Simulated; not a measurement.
# Nb2P2B2, LDA with spin-orbit coupling: a self-consistent calculation at fixed positions

Program: an electronic-structure code (development build), plane waves with its own PAW datasets. The cell is a known structure type with other elements put in, at an estimated volume. It was generated, and needn't be a real material.

## Input

Lengths are in Å, energies in eV and positions fractional. Keys for the starting density, mixing and convergence are left out.

```yaml
crystal:
  lattice:
    - [0.0, 0.0, 4.286364]
    - [3.11884, 0.0, 0.0]
    - [1.55942, 5.388572, -2.143182]
  atoms:
    - { symbol: Nb, position: [0.6232, 0.8768, 0.2464], spin: 1, spin_axis: [0.25968, 0.89733, -0.35689] }
    - { symbol: Nb, position: [0.3768, 0.1232, 0.7536], spin: 1, spin_axis: [0.25968, 0.89733, -0.35689] }
    - { symbol: P, position: [0.235, 0.5, 0.0] }
    - { symbol: P, position: [0.765, 0.5, 0.0] }
    - { symbol: B, position: [0.212, 0.788, 0.424] }
    - { symbol: B, position: [0.788, 0.212, 0.576] }
kpoints:
  mp_grid: { grid: [5, 6, 4], shift: [0.0, 0.0, 0.5] }
magnetization:
  noncollinear: true
  spin_orbit: true
scf:
  occupations: { method: fermi_dirac, width: 0.1426 }
hamiltonian:
  pseudopotentials: { kind: paw_fr }
  xc: lda
basis:
  ecutwfc: 420
```

## Result

- Free energy: -10635.8904 eV per cell, -1772.6484 eV per atom (its zero depends on the PAW datasets)
- Energy extrapolated to zero smearing: -10635.8203 eV per cell
- Valence electrons: 42
- k-points at the start of the run: 60
- Spin: spinor wavefunctions, with every site's spin moment under 0.01 μB

Electrons near each atom are the smooth valence density's integral over a sphere (radii in Å: Nb 1.40, P 1.39, B 1.15). The spheres may overlap, only waves up to 11 Å⁻¹ are summed, and the values aren't ionic charges.

| Atom | Electrons |
|---|---|
| Nb 1 | 12.26 |
| Nb 2 | 12.26 |
| P 3 | 5.87 |
| P 4 | 5.87 |
| B 5 | 2.59 |
| B 6 | 2.59 |

Long-wave Fourier components of the smooth valence density, as its integral over the cell times exp(-iG·r), in electrons:

| h k l | d, Å | Re | Im |
|---|---|---|---|
| 0 0 1 | 5.389 | 3.67 | 0.00 |
| 1 0 0 | 3.983 | -11.3 | 0.00 |
| 1 0 -1 | 3.983 | -11.3 | 0.00 |
| 0 1 0 | 2.996 | 6.84 | 0.00 |
| 0 1 1 | 2.996 | 6.84 | 0.00 |
| 1 0 1 | 2.753 | 7.13 | 0.00 |
| 1 0 -2 | 2.753 | 7.13 | 0.00 |
| 0 0 2 | 2.694 | -8.01 | 0.00 |
| 1 1 0 | 2.522 | -9.32 | 0.00 |
| 1 -1 -1 | 2.522 | -9.32 | 0.00 |
| 0 1 2 | 2.355 | -9.53 | 0.00 |
| 0 1 -1 | 2.355 | -9.53 | 0.00 |
| 1 1 1 | 2.284 | -1.67 | 0.00 |
| 1 1 -1 | 2.284 | -1.67 | 0.00 |

This state isn't known to be the ground state.
